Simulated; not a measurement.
# Ca4C6Li2H2, a composed functional: a self-consistent calculation at fixed positions

Program: an electronic-structure code (development build), plane waves with its own PAW datasets. The cell is strained, with displaced atoms. It was generated, and needn't be a real material.

## Input

Lengths are in Å, energies in eV and positions fractional. Keys for the starting density, mixing and convergence are left out.

```yaml
crystal:
  lattice:
    - [6.865948, -0.040517, 0.00873]
    - [-0.040517, 7.218721, 0.169653]
    - [0.0048, 0.09328, 3.851309]
  atoms:
    - { symbol: Ca, position: [0.183289, 0.681996, 0.500449] }
    - { symbol: Ca, position: [0.311136, 0.174736, 0.495909] }
    - { symbol: Ca, position: [0.825062, 0.320387, 0.487818] }
    - { symbol: Ca, position: [0.679137, 0.817808, 0.493424] }
    - { symbol: C, position: [0.633308, 0.138288, 0.984708] }
    - { symbol: C, position: [0.863255, 0.637255, 0.012207] }
    - { symbol: C, position: [0.367184, 0.867397, 0.995777] }
    - { symbol: C, position: [0.136881, 0.363185, 0.005366] }
    - { symbol: C, position: [0.001404, 0.502358, 0.998088] }
    - { symbol: C, position: [0.500375, 0.004096, 0.006081] }
    - { symbol: Li, position: [0.006912, 0.002016, 0.014154] }
    - { symbol: Li, position: [0.496119, 0.498983, 0.020408] }
    - { symbol: H, position: [0.001175, 0.002855, 0.506387] }
    - { symbol: H, position: [0.499747, 0.502607, 0.492911] }
kpoints:
  mp_grid: { grid: [3, 3, 5], shift: [0.0, 0.0, 0.5] }
magnetization:
  spin_polarized: false
scf:
  occupations: { method: fermi_dirac }
  lower_state_search: "off"
hamiltonian:
  pseudopotentials: { kind: paw }
  xc:
    exchange: { pbe: { weight: 1.0, kappa: 0.537, mu: 0.2672 } }
    correlation: lyp
basis:
  ecutwfc: 420
```

## Result

- Free energy: -9256.4494 eV per cell, -661.1750 eV per atom (its zero depends on the PAW datasets)
- Energy extrapolated to zero smearing: -9256.4492 eV per cell
- Valence electrons: 72
- k-points at the start of the run: 23
- Spin: not polarised

Electrons near each atom are the smooth valence density's integral over a sphere (radii in Å: Ca 1.40, C 1.06, Li 1.40, H 0.66). The spheres may overlap, only waves up to 11 Å⁻¹ are summed, and the values aren't ionic charges.

| Atom | Electrons |
|---|---|
| Ca 1 | 8.49 |
| Ca 2 | 8.50 |
| Ca 3 | 8.49 |
| Ca 4 | 8.48 |
| C 5 | 4.13 |
| C 6 | 4.03 |
| C 7 | 4.11 |
| C 8 | 4.02 |
| C 9 | 4.53 |
| C 10 | 4.69 |
| Li 11 | 2.69 |
| Li 12 | 2.70 |
| H 13 | 0.67 |
| H 14 | 0.66 |

Long-wave Fourier components of the smooth valence density, as its integral over the cell times exp(-iG·r), in electrons:

| h k l | d, Å | Re | Im |
|---|---|---|---|
| 0 1 0 | 7.212 | 0.28 | 0.06 |
| 1 0 0 | 6.866 | 0.34 | -0.62 |
| 1 -1 0 | 5.002 | -11.1 | 0.15 |
| 1 1 0 | 4.944 | -11.4 | -1.11 |
| 0 0 1 | 3.848 | -6.54 | -1.46 |
| 0 2 0 | 3.606 | -7.05 | -0.52 |
| 0 1 1 | 3.464 | -0.22 | 0.18 |
| 2 0 0 | 3.433 | -7.03 | -0.24 |
| 1 0 1 | 3.361 | 0.02 | -0.03 |
| 1 0 -1 | 3.353 | -0.89 | 0.35 |
| 0 1 -1 | 3.330 | 0.01 | -0.76 |
| 1 -2 0 | 3.208 | 8.35 | -0.51 |
| 1 2 0 | 3.177 | -9.04 | -0.31 |
| 2 -1 0 | 3.114 | -8.32 | -0.32 |

This state isn't known to be the ground state.
